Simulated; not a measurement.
# LiHgF6, PBE: a self-consistent calculation at fixed positions

Program: an electronic-structure code (development build), plane waves with its own PAW datasets. The cell is a known structure type with other elements put in, then strained and with its atoms displaced. It was generated, and needn't be a real material.

## Input

Lengths are in Å, energies in eV and positions fractional. Keys for the starting density, mixing and convergence are left out.

```yaml
crystal:
  lattice:
    - [5.221312, -0.016602, 0.004074]
    - [-2.625034, 4.563578, 0.000116]
    - [0.013252, -3.03461, 4.727297]
  atoms:
    - { symbol: Li, position: [0.509383, 0.028674, 0.509552] }
    - { symbol: Hg, position: [0.993966, 0.002745, 0.01427] }
    - { symbol: F, position: [0.411859, 0.231042, 0.240743] }
    - { symbol: F, position: [0.038809, 0.478011, 0.283783] }
    - { symbol: F, position: [0.801677, 0.860821, 0.228809] }
    - { symbol: F, position: [0.61189, 0.815907, 0.77023] }
    - { symbol: F, position: [0.953655, 0.545765, 0.735374] }
    - { symbol: F, position: [0.221267, 0.200465, 0.766228] }
kpoints:
  mp_grid: { grid: [4, 5, 4], shift: [0.5, 0.5, 0.5] }
magnetization:
  spin_polarized: false
scf:
  occupations: { method: fermi_dirac }
  lower_state_search: "off"
hamiltonian:
  pseudopotentials: { kind: paw }
  xc: pbe
basis:
  ecutwfc: 420
```

## Result

- Free energy: -18860.1655 eV per cell, -2357.5207 eV per atom (its zero depends on the PAW datasets)
- Energy extrapolated to zero smearing: -18860.0800 eV per cell
- Valence electrons: 65
- k-points at the start of the run: 40
- Spin: not polarised

Electrons near each atom are the smooth valence density's integral over a sphere (radii in Å: Li 1.40, Hg 1.40, F 0.96). The spheres may overlap, only waves up to 11 Å⁻¹ are summed, and the values aren't ionic charges.

| Atom | Electrons |
|---|---|
| Li 1 | 2.39 |
| Hg 2 | 19.41 |
| F 3 | 6.63 |
| F 4 | 6.58 |
| F 5 | 6.77 |
| F 6 | 6.65 |
| F 7 | 6.61 |
| F 8 | 6.56 |

Long-wave Fourier components of the smooth valence density, as its integral over the cell times exp(-iG·r), in electrons:

| h k l | d, Å | Re | Im |
|---|---|---|---|
| 0 0 1 | 4.729 | 14.3 | -1.12 |
| 0 1 -1 | 4.336 | 19.9 | 1.96 |
| 1 -1 0 | 4.325 | 18.4 | 1.24 |
| 1 0 0 | 4.307 | 18.3 | 1.46 |
| 0 1 0 | 3.834 | 13.2 | -1.36 |
| 1 -1 1 | 3.827 | 16.9 | 0.12 |
| 1 0 -1 | 3.807 | 12.5 | 2.65 |
| 0 1 -2 | 2.797 | 14.5 | 3.81 |
| 1 -1 -1 | 2.794 | 18.3 | 2.39 |
| 1 0 1 | 2.792 | 12.3 | -0.48 |
| 1 -2 1 | 2.632 | 0.80 | -2.33 |
| 1 1 -1 | 2.618 | -0.78 | 4.31 |
| 2 -1 0 | 2.611 | -3.13 | 0.26 |
| 0 1 1 | 2.409 | 7.54 | -0.52 |

This state isn't known to be the ground state.
